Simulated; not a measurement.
# Zr2B4, PBE: a self-consistent calculation at fixed positions

Program: an electronic-structure code (development build), plane waves with its own PAW datasets. The cell is disordered. It was generated, and needn't be a real material.

## Input

Lengths are in Å, energies in eV and positions fractional. Keys for the starting density, mixing and convergence are left out.

```yaml
crystal:
  lattice:
    - [3.833073, -0.244415, 0.032861]
    - [0.040723, 3.947012, 0.565949]
    - [0.199042, -0.078965, 4.48475]
  atoms:
    - { symbol: Zr, position: [0.071366, 0.061899, 0.325256] }
    - { symbol: Zr, position: [0.491034, 0.885783, 0.84905] }
    - { symbol: B, position: [0.864144, 0.554046, 0.626386] }
    - { symbol: B, position: [0.29227, 0.567036, 0.490674] }
    - { symbol: B, position: [0.676166, 0.368642, 0.047212] }
    - { symbol: B, position: [0.590748, 0.293928, 0.443028] }
kpoints:
  mp_grid: { grid: [5, 5, 4], shift: [0.0, 0.5, 0.5] }
magnetization:
  spin_polarized: false
scf:
  occupations: { method: fermi_dirac }
  lower_state_search: "off"
hamiltonian:
  pseudopotentials: { kind: paw }
  xc: pbe
basis:
  ecutwfc: 420
```

## Result

- Free energy: -8988.9868 eV per cell, -1498.1645 eV per atom (its zero depends on the PAW datasets)
- Energy extrapolated to zero smearing: -8988.9449 eV per cell
- Valence electrons: 36
- k-points at the start of the run: 50
- Spin: not polarised

Electrons near each atom are the smooth valence density's integral over a sphere (radii in Å: Zr 1.40, B 1.15). The spheres may overlap, only waves up to 11 Å⁻¹ are summed, and the values aren't ionic charges.

| Atom | Electrons |
|---|---|
| Zr 1 | 10.66 |
| Zr 2 | 10.54 |
| B 3 | 3.15 |
| B 4 | 3.31 |
| B 5 | 3.01 |
| B 6 | 3.59 |

Long-wave Fourier components of the smooth valence density, as its integral over the cell times exp(-iG·r), in electrons:

| h k l | d, Å | Re | Im |
|---|---|---|---|
| 0 0 1 | 4.447 | -2.61 | -0.63 |
| 0 1 0 | 3.950 | 7.63 | 0.23 |
| 1 0 0 | 3.829 | -2.50 | -1.35 |
| 0 1 1 | 3.160 | -4.98 | 1.02 |
| 1 0 1 | 2.993 | -7.92 | -6.20 |
| 1 -1 0 | 2.834 | -0.38 | 0.81 |
| 1 0 -1 | 2.818 | -3.15 | 9.77 |
| 0 1 -1 | 2.781 | 7.31 | 3.97 |
| 1 1 0 | 2.672 | 1.48 | -6.57 |
| 1 -1 -1 | 2.442 | -1.29 | 8.25 |
| 1 1 1 | 2.433 | -3.01 | -8.10 |
| 1 -1 1 | 2.341 | -5.74 | -4.98 |
| 0 0 2 | 2.223 | -1.39 | 6.31 |
| 1 1 -1 | 2.170 | -2.61 | 4.05 |

This state isn't known to be the ground state.
